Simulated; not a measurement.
# Ni2Se2, r2SCAN +U: a self-consistent calculation at fixed positions

Program: an electronic-structure code (development build), plane waves with its own PAW datasets. The cell is a known structure type with other elements put in, at an estimated volume. It was generated, and needn't be a real material.

## Input

Lengths are in Å, energies in eV and positions fractional. Keys for the starting density, mixing and convergence are left out.

```yaml
crystal:
  lattice:
    - [2.57639405, 2.57639405, 0.0]
    - [-2.57639405, 2.57639405, 0.0]
    - [0.0, 0.0, 5.1527881]
  atoms:
    - { symbol: Ni, position: [0.0, 0.0, 0.0], spin: 2.0 }
    - { symbol: Ni, position: [0.5, 0.5, 0.5], spin: 2.0 }
    - { symbol: Se, position: [0.0, 0.0, 0.5] }
    - { symbol: Se, position: [0.5, 0.5, 0.0] }
kpoints:
  mp_grid: { grid: [5, 5, 4], shift: [0.5, 0.5, 0.0] }
magnetization:
  spin_polarized: true
scf:
  occupations: { method: fermi_dirac, width: 0.0299 }
  lower_state_search: full
hamiltonian:
  pseudopotentials: { kind: paw }
  xc: r2scan
  hubbard:
    projectors: all-electron-ortho-atomic
    sites: [{ species: Ni, l: d, u_eff: 4.79 }]
basis:
  ecutwfc: 500
```

## Result

- Free energy: -22645.3649 eV per cell, -5661.3412 eV per atom (its zero depends on the PAW datasets)
- Energy extrapolated to zero smearing: -22645.3649 eV per cell
- Valence electrons: 68
- k-points at the start of the run: 51 (the crystal's symmetry wasn't imposed)
- Spin: collinear
- Total spin moment of the cell: about 0.0 μB

Electrons near each atom are the smooth valence density's integral over a sphere (radii in Å: Ni 1.38, Se 1.40). The spheres may overlap, only waves up to 11 Å⁻¹ are summed, and the values aren't ionic charges. The spin moments are the program's own, from other spheres that don't overlap.

| Atom | Electrons | Spin moment, μB |
|---|---|---|
| Ni 1 | 17.15 | -1.71 |
| Ni 2 | 17.15 | 1.71 |
| Se 3 | 15.30 | 0.05 |
| Se 4 | 15.30 | -0.05 |

Long-wave Fourier components of the smooth valence density, as the integral over the cell of the density times exp(-iG·r), in electrons:

| h k l | d, Å | Re | Im |
|---|---|---|---|
| 1 0 1 | 2.975 | 5.00 | 0.00 |
| 1 0 -1 | 2.975 | 5.00 | 0.00 |
| 0 1 1 | 2.975 | 5.00 | 0.00 |
| 0 1 -1 | 2.975 | 5.00 | 0.00 |
| 0 0 2 | 2.576 | 44.4 | 0.00 |
| 1 1 0 | 2.576 | 44.4 | 0.00 |
| 1 -1 0 | 2.576 | 44.4 | 0.00 |
| 2 0 0 | 1.822 | 33.4 | 0.00 |
| 0 2 0 | 1.822 | 33.4 | 0.00 |
| 1 1 2 | 1.822 | 33.4 | 0.00 |
| 1 1 -2 | 1.822 | 33.4 | 0.00 |
| 1 -1 2 | 1.822 | 33.4 | 0.00 |
| 1 -1 -2 | 1.822 | 33.4 | 0.00 |
| 0 1 3 | 1.554 | 4.76 | 0.00 |

This state isn't known to be the ground state.
